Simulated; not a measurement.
# EuN4H12, PBE: a self-consistent calculation at fixed positions

Program: an electronic-structure code (development build), plane waves with its own PAW datasets. The system is an isolated atom, molecule or cluster in a periodic box.

## Input

Lengths are in Å, energies in eV and positions fractional. Keys for the starting density, mixing and convergence are left out.

```yaml
crystal:
  lattice:
    - [12.641536, 0.0, 0.0]
    - [0.0, 12.573998, 0.0]
    - [0.0, 0.0, 12.74039]
  atoms:
    - { symbol: Eu, position: [0.487086227, 0.483293258, 0.503473441], spin: 7 }
    - { symbol: "N", position: [0.366703174, 0.444258399, 0.654108782] }
    - { symbol: H, position: [0.294240932, 0.413092188, 0.627810312] }
    - { symbol: H, position: [0.388461426, 0.389148778, 0.708042111] }
    - { symbol: H, position: [0.352810904, 0.510546331, 0.685317196] }
    - { symbol: "N", position: [0.657391235, 0.374000154, 0.535849802] }
    - { symbol: H, position: [0.636742826, 0.295821359, 0.534485824] }
    - { symbol: H, position: [0.705759068, 0.395842835, 0.484566203] }
    - { symbol: H, position: [0.683743424, 0.39848613, 0.605747965] }
    - { symbol: "N", position: [0.527695606, 0.666576362, 0.494335822] }
    - { symbol: H, position: [0.461913549, 0.704178641, 0.482907142] }
    - { symbol: H, position: [0.563680844, 0.699390256, 0.56201737] }
    - { symbol: H, position: [0.576803786, 0.673588733, 0.437448078] }
    - { symbol: "N", position: [0.407102287, 0.41552216, 0.343030499] }
    - { symbol: H, position: [0.333961031, 0.385185646, 0.357738073] }
    - { symbol: H, position: [0.392522551, 0.47358589, 0.291957889] }
    - { symbol: H, position: [0.449518358, 0.355430183, 0.308307082] }
kpoints:
  mp_grid: { grid: [1, 1, 1], shift: [0.0, 0.0, 0.0] }
magnetization:
  spin_polarized: true
scf:
  occupations: { method: fermi_dirac }
hamiltonian:
  pseudopotentials: { kind: paw }
  xc: pbe
basis:
  ecutwfc: 420
```

## Result

- Free energy: -10495.9723 eV per cell, -617.4101 eV per atom (its zero depends on the PAW datasets)
- Energy extrapolated to zero smearing: -10495.9529 eV per cell
- Valence electrons: 49
- k-points at the start of the run: 1
- Spin: collinear
- Total spin moment of the cell: about 7.0 μB

Electrons near each atom are the smooth valence density's integral over a sphere (radii in Å: Eu 1.40, N 1.02, H 0.66). The spheres may overlap, only waves up to 11 Å⁻¹ are summed, and the values aren't ionic charges. The spin moments are the program's own, from other spheres that don't overlap.

| Atom | Electrons | Spin moment, μB |
|---|---|---|
| Eu 1 | 14.93 | 6.62 |
| N 2 | 5.54 | 0.00 |
| H 3 | 0.89 | 0.00 |
| H 4 | 0.96 | 0.00 |
| H 5 | 1.11 | 0.00 |
| N 6 | 5.59 | 0.00 |
| H 7 | 0.95 | 0.00 |
| H 8 | 1.12 | 0.00 |
| H 9 | 0.99 | 0.00 |
| N 10 | 5.59 | -0.01 |
| H 11 | 1.05 | 0.00 |
| H 12 | 0.88 | 0.00 |
| H 13 | 1.07 | 0.00 |
| N 14 | 5.52 | 0.00 |
| H 15 | 0.96 | 0.00 |
| H 16 | 1.00 | 0.00 |
| H 17 | 0.93 | 0.00 |

Long-wave Fourier components of the smooth valence density, as its integral over the cell times exp(-iG·r), in electrons:

| h k l | d, Å | Re | Im |
|---|---|---|---|
| 0 0 1 | 12.740 | -39.2 | 1.72 |
| 1 0 0 | 12.642 | -38.6 | -3.63 |
| 0 1 0 | 12.574 | -38.4 | -7.02 |
| 1 0 1 | 8.974 | 31.5 | -0.66 |
| 1 0 -1 | 8.974 | 32.0 | -1.03 |
| 0 1 1 | 8.949 | 30.9 | 1.88 |
| 0 1 -1 | 8.949 | 30.1 | 5.39 |
| 1 1 0 | 8.915 | 29.6 | 7.84 |
| 1 -1 0 | 8.915 | 31.5 | 2.32 |
| 1 1 1 | 7.304 | -25.8 | -0.22 |
| 1 1 -1 | 7.304 | -25.7 | -2.83 |
| 1 -1 1 | 7.304 | -24.9 | -1.74 |
| 1 -1 -1 | 7.304 | -23.5 | 0.34 |
| 0 0 2 | 6.370 | 20.9 | -3.26 |

This state isn't known to be the ground state.
